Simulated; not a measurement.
# SnCl6, a composed functional: a self-consistent calculation at fixed positions

Program: an electronic-structure code (development build), plane waves with its own PAW datasets. The cell is a known structure type with other elements put in, at an estimated volume. It was generated, and needn't be a real material.

## Input

Lengths are in Å, energies in eV and positions fractional. Keys for the starting density, mixing and convergence are left out.

```yaml
crystal:
  lattice:
    - [3.144357, 5.446184, 0.0]
    - [-3.144357, 5.446184, 0.0]
    - [-3.144357, 1.815391, 5.743307]
  atoms:
    - { symbol: Sn, position: [0.0, 0.0, 0.0] }
    - { symbol: Cl, position: [0.375, 0.84, 0.24] }
    - { symbol: Cl, position: [0.785, 0.135, 0.24] }
    - { symbol: Cl, position: [0.08, 0.545, 0.24] }
    - { symbol: Cl, position: [0.625, 0.16, 0.76] }
    - { symbol: Cl, position: [0.215, 0.865, 0.76] }
    - { symbol: Cl, position: [0.92, 0.455, 0.76] }
kpoints:
  mp_grid: { grid: [4, 4, 3], shift: [0.0, 0.5, 0.5] }
magnetization:
  spin_polarized: false
scf:
  occupations: { method: fermi_dirac }
  lower_state_search: "off"
hamiltonian:
  pseudopotentials: { kind: paw }
  xc: { exchange: { pbe: 0.61, rpw86: 0.39 }, correlation: pbe }
basis:
  ecutwfc: 420
```

## Result

- Free energy: -12558.5265 eV per cell, -1794.0752 eV per atom (its zero depends on the PAW datasets)
- Energy extrapolated to zero smearing: -12558.3385 eV per cell
- Valence electrons: 56
- k-points at the start of the run: 24
- Spin: not polarised

Electrons near each atom are the smooth valence density's integral over a sphere (radii in Å: Sn 1.40, Cl 1.28). The spheres may overlap, only waves up to 11 Å⁻¹ are summed, and the values aren't ionic charges.

| Atom | Electrons |
|---|---|
| Sn 1 | 12.76 |
| Cl 2 | 6.16 |
| Cl 3 | 6.16 |
| Cl 4 | 6.16 |
| Cl 5 | 6.16 |
| Cl 6 | 6.16 |
| Cl 7 | 6.16 |

Long-wave Fourier components of the smooth valence density, as its integral over the cell times exp(-iG·r), in electrons:

| h k l | d, Å | Re | Im |
|---|---|---|---|
| 0 0 1 | 5.743 | 13.7 | 0.00 |
| 0 1 1 | 5.193 | 15.4 | 0.00 |
| 1 0 0 | 5.193 | 15.4 | 0.00 |
| 1 1 0 | 5.193 | 15.4 | 0.00 |
| 0 1 0 | 4.603 | 13.0 | 0.00 |
| 1 0 -1 | 4.603 | 13.0 | 0.00 |
| 1 1 1 | 4.603 | 13.0 | 0.00 |
| 0 1 2 | 3.378 | 7.25 | 0.00 |
| 1 0 1 | 3.378 | 7.25 | 0.00 |
| 1 1 -1 | 3.378 | 7.25 | 0.00 |
| 1 -1 -1 | 3.144 | -1.91 | 0.00 |
| 1 2 1 | 3.144 | -1.91 | 0.00 |
| 2 1 0 | 3.144 | -1.91 | 0.00 |
| 0 1 -1 | 2.912 | 5.41 | 0.00 |

This state isn't known to be the ground state.
